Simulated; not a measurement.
# Fe2O6La2, r2SCAN +U: a self-consistent calculation at fixed positions

Program: an electronic-structure code (development build), plane waves with its own PAW datasets. The cell matches entry 1542144 of the Crystallography Open Database, at 1.032 times its volume per atom.

## Input

Lengths are in Å, energies in eV and positions fractional. Keys for the starting density, mixing and convergence are left out.

```yaml
crystal:
  lattice:
    - [7.86342743, 0.0, 0.0]
    - [0.0, 3.93171371, 0.0]
    - [0.0, 0.0, 3.93171371]
  atoms:
    - { symbol: Fe, position: [0.25, 0.5, 0.5] }
    - { symbol: Fe, position: [0.75, 0.5, 0.5] }
    - { symbol: O, position: [0.25, 0.5, 0.0] }
    - { symbol: O, position: [0.75, 0.5, 0.0] }
    - { symbol: O, position: [0.0, 0.5, 0.5] }
    - { symbol: O, position: [0.5, 0.5, 0.5] }
    - { symbol: O, position: [0.25, 0.0, 0.5] }
    - { symbol: O, position: [0.75, 0.0, 0.5] }
    - { symbol: La, position: [0.0, 0.0, 0.0] }
    - { symbol: La, position: [0.5, 0.0, 0.0] }
kpoints:
  mp_grid: { grid: [3, 5, 5], shift: [0.5, 0.5, 0.5] }
magnetization:
  spin_polarized: true
scf:
  occupations: { method: fermi_dirac }
hamiltonian:
  pseudopotentials: { kind: paw }
  xc: r2scan
  hubbard:
    projectors: all-electron-ortho-atomic
    sites: [{ species: Fe, l: d, u_eff: 3.64 }]
basis:
  ecutwfc: 500
```

## Result

- Free energy: -24921.2059 eV per cell, -2492.1206 eV per atom (its zero depends on the PAW datasets)
- Energy extrapolated to zero smearing: -24921.2056 eV per cell
- Valence electrons: 90
- k-points at the start of the run: 38 (the crystal's symmetry wasn't imposed)
- Spin: collinear
- Total spin moment of the cell: about 0.0 μB

Electrons near each atom are the smooth valence density's integral over a sphere (radii in Å: Fe 1.40, O 0.95, La 1.40). The spheres may overlap, only waves up to 11 Å⁻¹ are summed, and the values aren't ionic charges. The spin moments are the program's own, from other spheres that don't overlap.

| Atom | Electrons | Spin moment, μB |
|---|---|---|
| Fe 1 | 16.20 | -4.00 |
| Fe 2 | 16.20 | 4.00 |
| O 3 | 5.77 | -0.18 |
| O 4 | 5.77 | 0.18 |
| O 5 | 5.76 | 0.00 |
| O 6 | 5.76 | 0.00 |
| O 7 | 5.77 | -0.18 |
| O 8 | 5.77 | 0.18 |
| La 9 | 8.03 | 0.00 |
| La 10 | 8.03 | 0.00 |

Long-wave Fourier components of the smooth valence density, as the integral over the cell of the density times exp(-iG·r), in electrons:

| h k l | d, Å | Re | Im |
|---|---|---|---|
| 2 0 0 | 3.932 | -24.2 | 0.00 |
| 0 0 1 | 3.932 | -24.1 | 0.00 |
| 0 1 0 | 3.932 | -24.1 | 0.00 |
| 2 0 1 | 2.780 | 19.6 | 0.00 |
| 2 0 -1 | 2.780 | 19.6 | 0.00 |
| 2 1 0 | 2.780 | 19.6 | 0.00 |
| 2 -1 0 | 2.780 | 19.6 | 0.00 |
| 0 1 1 | 2.780 | 19.6 | 0.00 |
| 0 1 -1 | 2.780 | 19.6 | 0.00 |
| 2 1 1 | 2.270 | 7.33 | 0.00 |
| 2 1 -1 | 2.270 | 7.33 | 0.00 |
| 2 -1 1 | 2.270 | 7.33 | 0.00 |
| 2 -1 -1 | 2.270 | 7.33 | 0.00 |
| 4 0 0 | 1.966 | 36.8 | 0.00 |

This state isn't known to be the ground state.
